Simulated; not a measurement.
# CuF, r2SCAN: a self-consistent calculation at fixed positions

Program: an electronic-structure code (development build), plane waves with its own PAW datasets. The cell matches entry 9008843 of the Crystallography Open Database, at 0.977 times its volume per atom.

## Input

Lengths are in Å, energies in eV and positions fractional. Keys for the starting density, mixing and convergence are left out.

```yaml
crystal:
  lattice:
    - [0.0, 2.11097, 2.11097]
    - [2.11097, 0.0, 2.11097]
    - [2.11097, 2.11097, 0.0]
  atoms:
    - { symbol: Cu, position: [0.0, 0.0, 0.0] }
    - { symbol: F, position: [0.25, 0.25, 0.25] }
kpoints:
  mp_grid: { grid: [7, 7, 7], shift: [0.0, 0.0, 0.0] }
magnetization:
  spin_polarized: false
scf:
  occupations: { method: fermi_dirac, width: 0.0367 }
  lower_state_search: "off"
hamiltonian:
  pseudopotentials: { kind: paw }
  xc: r2scan
basis:
  ecutwfc: 500
```

## Result

- Free energy: -7438.6843 eV per cell, -3719.3421 eV per atom (its zero depends on the PAW datasets)
- Energy extrapolated to zero smearing: -7438.6815 eV per cell
- Valence electrons: 26
- k-points at the start of the run: 20
- Spin: not polarised

Electrons near each atom are the smooth valence density's integral over a sphere (radii in Å: Cu 1.40, F 0.96). The spheres may overlap, only waves up to 11 Å⁻¹ are summed, and the values aren't ionic charges.

| Atom | Electrons |
|---|---|
| Cu 1 | 19.93 |
| F 2 | 6.92 |

Long-wave Fourier components of the smooth valence density, as its integral over the cell times exp(-iG·r), in electrons:

| h k l | d, Å | Re | Im |
|---|---|---|---|
| 0 0 1 | 2.438 | 13.2 | -4.74 |
| 0 1 0 | 2.438 | 13.2 | -4.74 |
| 1 0 0 | 2.438 | 13.2 | -4.74 |
| 1 1 1 | 2.438 | 13.2 | 4.74 |
| 0 1 1 | 2.111 | 7.77 | 0.00 |
| 1 0 1 | 2.111 | 7.77 | 0.00 |
| 1 1 0 | 2.111 | 7.77 | 0.00 |
| 0 1 -1 | 1.493 | 11.4 | 0.00 |
| 1 0 -1 | 1.493 | 11.4 | 0.00 |
| 1 1 2 | 1.493 | 11.4 | 0.00 |
| 1 -1 0 | 1.493 | 11.4 | 0.00 |
| 1 2 1 | 1.493 | 11.4 | 0.00 |
| 2 1 1 | 1.493 | 11.4 | 0.00 |
| 0 1 2 | 1.273 | 6.97 | 1.95 |

This state isn't known to be the ground state.
